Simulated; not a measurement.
# Br6Gd4, PBE +U: a self-consistent calculation at fixed positions

Program: an electronic-structure code (development build), plane waves with its own PAW datasets. The cell matches entry 1532281 of the Crystallography Open Database, at 0.989 times its volume per atom.

## Input

Lengths are in Å, energies in eV and positions fractional. Keys for the starting density, mixing and convergence are left out.

```yaml
crystal:
  lattice:
    - [8.17806574, 1.98399536, 0.0]
    - [8.17806574, -1.98399536, 0.0]
    - [5.23760828, 0.0, -9.34476261]
  symmetry: { detect: false, time_reversal: true }
  atoms:
    - { symbol: Br, position: [0.9523, 0.9523, 0.7312] }
    - { symbol: Br, position: [0.0477, 0.0477, 0.2688] }
    - { symbol: Br, position: [0.7709, 0.7709, 0.1187] }
    - { symbol: Br, position: [0.2291, 0.2291, 0.8813] }
    - { symbol: Gd, position: [0.4172, 0.4172, 0.9523], spin: 7.0 }
    - { symbol: Gd, position: [0.5828, 0.5828, 0.0477], spin: 7.0 }
    - { symbol: Gd, position: [0.1333, 0.1333, 0.7141], spin: 7.0 }
    - { symbol: Gd, position: [0.8667, 0.8667, 0.2859], spin: 7.0 }
    - { symbol: Br, position: [0.6597, 0.6597, 0.4875] }
    - { symbol: Br, position: [0.3403, 0.3403, 0.5125] }
kpoints:
  mp_grid: { grid: [5, 5, 2], shift: [0.0, 0.0, 0.0] }
magnetization:
  spin_polarized: true
scf:
  occupations: { method: fermi_dirac }
  lower_state_search: standard
hamiltonian:
  pseudopotentials: { kind: paw }
  xc: pbe
  hubbard:
    projectors: all-electron-ortho-atomic
    sites: [{ species: Gd, l: f, u_eff: 5.39 }]
basis:
  ecutwfc: 420
```

## Result

- Free energy: -54042.4154 eV per cell, -5404.2415 eV per atom (its zero depends on the PAW datasets)
- Energy extrapolated to zero smearing: -54042.3927 eV per cell
- Valence electrons: 114
- k-points at the start of the run: 26
- Spin: collinear
- Total spin moment of the cell: about 0.0 μB

Electrons near each atom are the smooth valence density's integral over a sphere (radii in Å: Br 1.40, Gd 1.40). The spheres may overlap, only waves up to 11 Å⁻¹ are summed, and the values aren't ionic charges. The spin moments are the program's own, from other spheres that don't overlap.

| Atom | Electrons | Spin moment, μB |
|---|---|---|
| Br 1 | 6.14 | -0.01 |
| Br 2 | 6.14 | -0.01 |
| Br 3 | 6.15 | -0.01 |
| Br 4 | 6.15 | -0.01 |
| Gd 5 | 15.65 | 7.14 |
| Gd 6 | 15.65 | 7.14 |
| Gd 7 | 15.61 | -7.11 |
| Gd 8 | 15.61 | -7.11 |
| Br 9 | 6.12 | 0.02 |
| Br 10 | 6.12 | 0.02 |

Long-wave Fourier components of the smooth valence density, as its integral over the cell times exp(-iG·r), in electrons:

| h k l | d, Å | Re | Im |
|---|---|---|---|
| 0 0 1 | 9.345 | 19.6 | 0.00 |
| 1 1 1 | 7.801 | 29.4 | 0.00 |
| 1 1 0 | 7.134 | 6.33 | 0.00 |
| 1 1 2 | 5.262 | -19.5 | 0.00 |
| 1 1 -1 | 4.674 | -4.89 | 0.00 |
| 0 0 2 | 4.672 | -0.92 | 0.00 |
| 2 2 1 | 4.059 | -17.4 | 0.00 |
| 2 2 2 | 3.901 | -8.63 | 0.00 |
| 0 1 0 | 3.823 | -0.62 | 0.00 |
| 1 0 0 | 3.823 | -0.62 | 0.00 |
| 0 1 1 | 3.713 | 4.85 | 0.00 |
| 1 0 1 | 3.713 | 4.85 | 0.00 |
| 2 2 0 | 3.567 | -30.3 | 0.00 |
| 1 1 3 | 3.564 | -14.7 | 0.00 |

This state isn't known to be the ground state.
